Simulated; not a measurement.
# LiMg2BZn, PBE: a self-consistent calculation at fixed positions

Program: an electronic-structure code (development build), plane waves with its own PAW datasets. The cell is a crystal's, with a point defect. It was generated, and needn't be a real material.

## Input

Lengths are in Å, energies in eV and positions fractional. Keys for the starting density, mixing and convergence are left out.

```yaml
crystal:
  lattice:
    - [0.013599, 3.347951, 3.358586]
    - [3.373765, 0.016171, 3.356014]
    - [3.371877, 3.343491, 0.018059]
  atoms:
    - { symbol: Li, position: [0.496838, 0.518517, 0.508127] }
    - { symbol: Mg, position: [0.252564, 0.269486, 0.238275] }
    - { symbol: Mg, position: [0.739363, 0.753345, 0.74117] }
    - { symbol: B, position: [0.001383, 0.000647, 0.994279] }
    - { symbol: Zn, position: [0.791863, 0.287998, 0.171708] }
kpoints:
  mp_grid: { grid: [5, 5, 5], shift: [0.0, 0.0, 0.5] }
magnetization:
  spin_polarized: false
scf:
  occupations: { method: cold, width: 0.0247 }
  lower_state_search: "off"
hamiltonian:
  pseudopotentials: { kind: paw }
  xc: pbe
basis:
  ecutwfc: 420
```

## Result

- Free energy: -7520.9570 eV per cell, -1504.1914 eV per atom (its zero depends on the PAW datasets)
- Energy extrapolated to zero smearing: -7520.9570 eV per cell
- Valence electrons: 38
- k-points at the start of the run: 63
- Spin: not polarised

Electrons near each atom are the smooth valence density's integral over a sphere (radii in Å: Li 1.40, Mg 1.40, B 1.15, Zn 1.40). The spheres may overlap, only waves up to 11 Å⁻¹ are summed, and the values aren't ionic charges.

| Atom | Electrons |
|---|---|
| Li 1 | 3.28 |
| Mg 2 | 9.07 |
| Mg 3 | 9.20 |
| B 4 | 2.96 |
| Zn 5 | 12.49 |

Long-wave Fourier components of the smooth valence density, as its integral over the cell times exp(-iG·r), in electrons:

| h k l | d, Å | Re | Im |
|---|---|---|---|
| 1 1 1 | 3.887 | 1.01 | -9.23 |
| 1 0 0 | 3.866 | 1.63 | 9.20 |
| 0 1 0 | 3.862 | -3.28 | -9.02 |
| 0 0 1 | 3.860 | 4.46 | -8.28 |
| 0 1 1 | 3.366 | -20.1 | -2.28 |
| 1 1 0 | 3.348 | -3.24 | -3.90 |
| 1 0 1 | 3.338 | -2.38 | 0.71 |
| 1 2 1 | 2.379 | 7.93 | 0.66 |
| 1 1 2 | 2.374 | 8.57 | -2.57 |
| 2 1 1 | 2.371 | 21.8 | -1.58 |
| 1 0 -1 | 2.368 | 9.74 | 4.50 |
| 1 -1 0 | 2.366 | 7.79 | 1.63 |
| 0 1 -1 | 2.357 | 20.1 | -6.62 |
| 1 2 2 | 2.033 | -4.00 | 6.37 |

This state isn't known to be the ground state.
